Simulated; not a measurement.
# Cs2FeBr6Sr, r2SCAN: a self-consistent calculation at fixed positions

Program: an electronic-structure code (development build), plane waves with its own PAW datasets. The cell is a known structure type with other elements put in, at an estimated volume. It was generated, and needn't be a real material.

## Input

Lengths are in Å, energies in eV and positions fractional. Keys for the starting density, mixing and convergence are left out.

```yaml
crystal:
  lattice:
    - [0.0, 5.301881, 5.301881]
    - [5.301881, 0.0, 5.301881]
    - [5.301881, 5.301881, 0.0]
  atoms:
    - { symbol: Cs, position: [0.25, 0.25, 0.25] }
    - { symbol: Cs, position: [0.75, 0.75, 0.75] }
    - { symbol: Fe, position: [0.0, 0.0, 0.0] }
    - { symbol: Br, position: [0.7769, 0.2231, 0.2231] }
    - { symbol: Br, position: [0.2231, 0.7769, 0.2231] }
    - { symbol: Br, position: [0.2231, 0.7769, 0.7769] }
    - { symbol: Br, position: [0.7769, 0.2231, 0.7769] }
    - { symbol: Br, position: [0.2231, 0.2231, 0.7769] }
    - { symbol: Br, position: [0.7769, 0.7769, 0.2231] }
    - { symbol: Sr, position: [0.5, 0.5, 0.5] }
kpoints:
  mp_grid: { grid: [3, 3, 3], shift: [0.0, 0.0, 0.0] }
magnetization:
  spin_polarized: false
scf:
  occupations: { method: fermi_dirac }
  lower_state_search: "off"
hamiltonian:
  pseudopotentials: { kind: paw }
  xc: r2scan
basis:
  ecutwfc: 500
```

## Result

- Free energy: -36185.4371 eV per cell, -3618.5437 eV per atom (its zero depends on the PAW datasets)
- Energy extrapolated to zero smearing: -36185.4369 eV per cell
- Valence electrons: 86
- k-points at the start of the run: 4
- Spin: not polarised

Electrons near each atom are the smooth valence density's integral over a sphere (radii in Å: Cs 1.40, Fe 1.40, Br 1.40, Sr 1.40). The spheres may overlap, only waves up to 11 Å⁻¹ are summed, and the values aren't ionic charges.

| Atom | Electrons |
|---|---|
| Cs 1 | 6.69 |
| Cs 2 | 6.69 |
| Fe 3 | 16.03 |
| Br 4 | 6.24 |
| Br 5 | 6.24 |
| Br 6 | 6.24 |
| Br 7 | 6.24 |
| Br 8 | 6.24 |
| Br 9 | 6.24 |
| Sr 10 | 8.05 |

Long-wave Fourier components of the smooth valence density, as its integral over the cell times exp(-iG·r), in electrons:

| h k l | d, Å | Re | Im |
|---|---|---|---|
| 0 0 1 | 6.122 | 12.5 | 0.00 |
| 0 1 0 | 6.122 | 12.5 | 0.00 |
| 1 0 0 | 6.122 | 12.5 | 0.00 |
| 1 1 1 | 6.122 | 12.5 | 0.00 |
| 0 1 1 | 5.302 | 20.5 | 0.00 |
| 1 0 1 | 5.302 | 20.5 | 0.00 |
| 1 1 0 | 5.302 | 20.5 | 0.00 |
| 0 1 -1 | 3.749 | 19.7 | 0.00 |
| 1 0 -1 | 3.749 | 19.7 | 0.00 |
| 1 1 2 | 3.749 | 19.7 | 0.00 |
| 1 2 1 | 3.749 | 19.7 | 0.00 |
| 1 -1 0 | 3.749 | 19.7 | 0.00 |
| 2 1 1 | 3.749 | 19.7 | 0.00 |
| 0 1 2 | 3.197 | 5.90 | 0.00 |

This state isn't known to be the ground state.
